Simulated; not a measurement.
# Au2Tl2Cl8, r2SCAN: a self-consistent calculation at fixed positions

Program: an electronic-structure code (development build), plane waves with its own PAW datasets. The cell is strained, with displaced atoms. It was generated, and needn't be a real material.

## Input

Lengths are in Å, energies in eV and positions fractional. Keys for the starting density, mixing and convergence are left out.

```yaml
crystal:
  lattice:
    - [-0.04564, 6.151194, 0.244877]
    - [6.303963, -3.123775, -0.119505]
    - [2.066729, -0.413839, -9.045465]
  atoms:
    - { symbol: Au, position: [0.989903, 0.489156, 0.498284] }
    - { symbol: Au, position: [0.490656, 0.495773, 0.999649] }
    - { symbol: Tl, position: [0.22049, 0.000116, 0.740355] }
    - { symbol: Tl, position: [0.775752, 0.00273, 0.249396] }
    - { symbol: Cl, position: [0.809197, 0.130217, 0.571382] }
    - { symbol: Cl, position: [0.660668, 0.879279, 0.929685] }
    - { symbol: Cl, position: [0.20641, 0.874798, 0.430808] }
    - { symbol: Cl, position: [0.310763, 0.117235, 0.066544] }
    - { symbol: Cl, position: [0.714354, 0.526141, 0.647691] }
    - { symbol: Cl, position: [0.181469, 0.458025, 0.854852] }
    - { symbol: Cl, position: [0.290179, 0.467608, 0.358503] }
    - { symbol: Cl, position: [0.80726, 0.526413, 0.146492] }
kpoints:
  mp_grid: { grid: [4, 3, 2], shift: [0.5, 0.0, 0.0] }
magnetization:
  spin_polarized: false
scf:
  occupations: { method: fermi_dirac }
  lower_state_search: "off"
hamiltonian:
  pseudopotentials: { kind: paw }
  xc: r2scan
basis:
  ecutwfc: 500
```

## Result

- Free energy: -57920.9308 eV per cell, -4826.7442 eV per atom (its zero depends on the PAW datasets)
- Energy extrapolated to zero smearing: -57920.9302 eV per cell
- Valence electrons: 120
- k-points at the start of the run: 12
- Spin: not polarised

Electrons near each atom are the smooth valence density's integral over a sphere (radii in Å: Au 1.40, Tl 1.40, Cl 1.28). The spheres may overlap, only waves up to 11 Å⁻¹ are summed, and the values aren't ionic charges.

| Atom | Electrons |
|---|---|
| Au 1 | 17.88 |
| Au 2 | 18.09 |
| Tl 3 | 11.09 |
| Tl 4 | 11.09 |
| Cl 5 | 6.29 |
| Cl 6 | 6.19 |
| Cl 7 | 6.19 |
| Cl 8 | 6.21 |
| Cl 9 | 6.14 |
| Cl 10 | 6.31 |
| Cl 11 | 6.14 |
| Cl 12 | 6.27 |

Long-wave Fourier components of the smooth valence density, as its integral over the cell times exp(-iG·r), in electrons:

| h k l | d, Å | Re | Im |
|---|---|---|---|
| 0 0 1 | 9.023 | -0.68 | 0.16 |
| 0 1 0 | 6.124 | -17.8 | -2.58 |
| 0 1 1 | 5.688 | 0.31 | 0.75 |
| 1 0 0 | 5.493 | 3.74 | -0.37 |
| 1 -1 0 | 5.476 | 3.86 | 0.93 |
| 1 -1 -1 | 5.090 | 24.0 | 0.80 |
| 1 0 1 | 4.744 | -23.3 | -1.09 |
| 1 0 -1 | 4.642 | -44.0 | -1.48 |
| 0 1 -1 | 4.614 | -0.41 | 0.47 |
| 0 0 2 | 4.512 | 19.2 | -0.62 |
| 1 -1 1 | 4.357 | 42.0 | 1.31 |
| 0 1 2 | 4.092 | -39.2 | -2.53 |
| 1 -1 -2 | 3.824 | 13.8 | 1.45 |
| 1 0 2 | 3.529 | 11.2 | -1.66 |

This state isn't known to be the ground state.
